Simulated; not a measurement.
# Be19Co19, PBE: a self-consistent calculation at fixed positions

Program: an electronic-structure code (development build), plane waves with its own PAW datasets. The cell is a slab in vacuum. It was generated, and needn't be a real material.

## Input

Lengths are in Å, energies in eV and positions fractional. Keys for the starting density, mixing and convergence are left out.

```yaml
crystal:
  lattice:
    - [2.519312, 0.0, 0.0]
    - [0.007123, 3.57203, 0.0]
    - [0.0, 0.0, 49.00435112]
  atoms:
    - { symbol: Be, position: [0.021459, 0.730075, 0.17345399] }
    - { symbol: Be, position: [0.002706, 0.237333, 0.2096881] }
    - { symbol: Be, position: [0.001884, 0.749393, 0.24591551] }
    - { symbol: Be, position: [0.011251, 0.242531, 0.28316661] }
    - { symbol: Be, position: [0.008301, 0.753907, 0.31996655] }
    - { symbol: Be, position: [0.984949, 0.261142, 0.35451572] }
    - { symbol: Be, position: [0.986521, 0.742071, 0.39149814] }
    - { symbol: Be, position: [0.997228, 0.250553, 0.42741167] }
    - { symbol: Be, position: [0.996224, 0.755965, 0.46331766] }
    - { symbol: Be, position: [0.016184, 0.24841, 0.5004407] }
    - { symbol: Be, position: [0.039524, 0.746646, 0.53656264] }
    - { symbol: Be, position: [0.034094, 0.256071, 0.57180069] }
    - { symbol: Be, position: [0.996659, 0.762638, 0.60822899] }
    - { symbol: Be, position: [0.038514, 0.26282, 0.64517458] }
    - { symbol: Be, position: [0.966067, 0.755794, 0.68031302] }
    - { symbol: Be, position: [0.983965, 0.267703, 0.71675304] }
    - { symbol: Be, position: [0.00701, 0.77342, 0.7528549] }
    - { symbol: Be, position: [0.982709, 0.260396, 0.78935183] }
    - { symbol: Be, position: [0.998243, 0.753091, 0.82654602] }
    - { symbol: Co, position: [0.496669, 0.262431, 0.17347407] }
    - { symbol: Co, position: [0.50022, 0.743443, 0.20973664] }
    - { symbol: Co, position: [0.479454, 0.253569, 0.24571881] }
    - { symbol: Co, position: [0.521118, 0.73644, 0.28131929] }
    - { symbol: Co, position: [0.505848, 0.258667, 0.31931785] }
    - { symbol: Co, position: [0.499336, 0.739104, 0.35532095] }
    - { symbol: Co, position: [0.508487, 0.234508, 0.39074565] }
    - { symbol: Co, position: [0.48932, 0.745769, 0.42769291] }
    - { symbol: Co, position: [0.502474, 0.24056, 0.46369432] }
    - { symbol: Co, position: [0.510515, 0.759913, 0.49938604] }
    - { symbol: Co, position: [0.500748, 0.277825, 0.53712596] }
    - { symbol: Co, position: [0.516789, 0.762413, 0.57173206] }
    - { symbol: Co, position: [0.491453, 0.266743, 0.60974067] }
    - { symbol: Co, position: [0.505102, 0.762734, 0.64434341] }
    - { symbol: Co, position: [0.50476, 0.251465, 0.682234] }
    - { symbol: Co, position: [0.489628, 0.755914, 0.71784285] }
    - { symbol: Co, position: [0.531442, 0.264049, 0.7532098] }
    - { symbol: Co, position: [0.519173, 0.752254, 0.79130629] }
    - { symbol: Co, position: [0.504356, 0.252141, 0.82605384] }
kpoints:
  mp_grid: { grid: [7, 5, 1], shift: [0.0, 0.0, 0.0] }
magnetization:
  spin_polarized: false
scf:
  occupations: { method: fermi_dirac, width: 0.0211 }
  lower_state_search: "off"
hamiltonian:
  pseudopotentials: { kind: paw }
  xc: pbe
efield:
  axis: 3
  dipole_correction: true
basis:
  ecutwfc: 420
```

## Result

- Free energy: -99165.1773 eV per cell, -2609.6099 eV per atom (its zero depends on the PAW datasets)
- Energy extrapolated to zero smearing: -99165.1490 eV per cell
- Valence electrons: 361
- k-points at the start of the run: 18
- Spin: not polarised

Electrons near each atom are the smooth valence density's integral over a sphere (radii in Å: Be 1.31, Co 1.39). The spheres may overlap, only waves up to 11 Å⁻¹ are summed, and the values aren't ionic charges.

| Atom | Electrons |
|---|---|
| Be 1 | 2.59 |
| Be 2 | 3.01 |
| Be 3 | 3.06 |
| Be 4 | 2.93 |
| Be 5 | 2.95 |
| Be 6 | 3.10 |
| Be 7 | 3.01 |
| Be 8 | 2.98 |
| Be 9 | 3.06 |
| Be 10 | 2.94 |
| Be 11 | 3.10 |
| Be 12 | 3.04 |
| Be 13 | 2.98 |
| Be 14 | 3.04 |
| Be 15 | 2.98 |
| Be 16 | 3.12 |
| Be 17 | 2.99 |
| Be 18 | 2.99 |
| Be 19 | 2.59 |
| Co 20 | 17.09 |
| Co 21 | 17.51 |
| Co 22 | 17.50 |
| Co 23 | 17.46 |
| Co 24 | 17.54 |
| Co 25 | 17.56 |
| Co 26 | 17.51 |
| Co 27 | 17.54 |
| Co 28 | 17.50 |
| Co 29 | 17.48 |
| Co 30 | 17.57 |
| Co 31 | 17.55 |
| Co 32 | 17.49 |
| Co 33 | 17.53 |
| Co 34 | 17.53 |
| Co 35 | 17.53 |
| Co 36 | 17.51 |
| Co 37 | 17.47 |
| Co 38 | 17.08 |

Long-wave Fourier components of the smooth valence density, as its integral over the cell times exp(-iG·r), in electrons:

| h k l | d, Å | Re | Im |
|---|---|---|---|
| 0 0 1 | 49.004 | -138 | 0.03 |
| 0 0 2 | 24.502 | -77.4 | -0.07 |
| 0 0 3 | 16.335 | -12.1 | -0.29 |
| 0 0 4 | 12.251 | 28.9 | 0.59 |
| 0 0 5 | 9.801 | 34.1 | -0.01 |
| 0 0 6 | 8.167 | 11.5 | -1.26 |
| 0 0 7 | 7.001 | -13.1 | 0.84 |
| 0 0 8 | 6.125 | -21.5 | 2.23 |
| 0 0 9 | 5.445 | -12.2 | -2.42 |
| 0 0 10 | 4.900 | 3.92 | -1.89 |
| 0 0 11 | 4.455 | 22.2 | 1.72 |
| 0 0 12 | 4.084 | 8.51 | 3.35 |
| 0 0 13 | 3.770 | -3.15 | -4.09 |
| 0 1 0 | 3.572 | -4.75 | -12.5 |

This state isn't known to be the ground state.
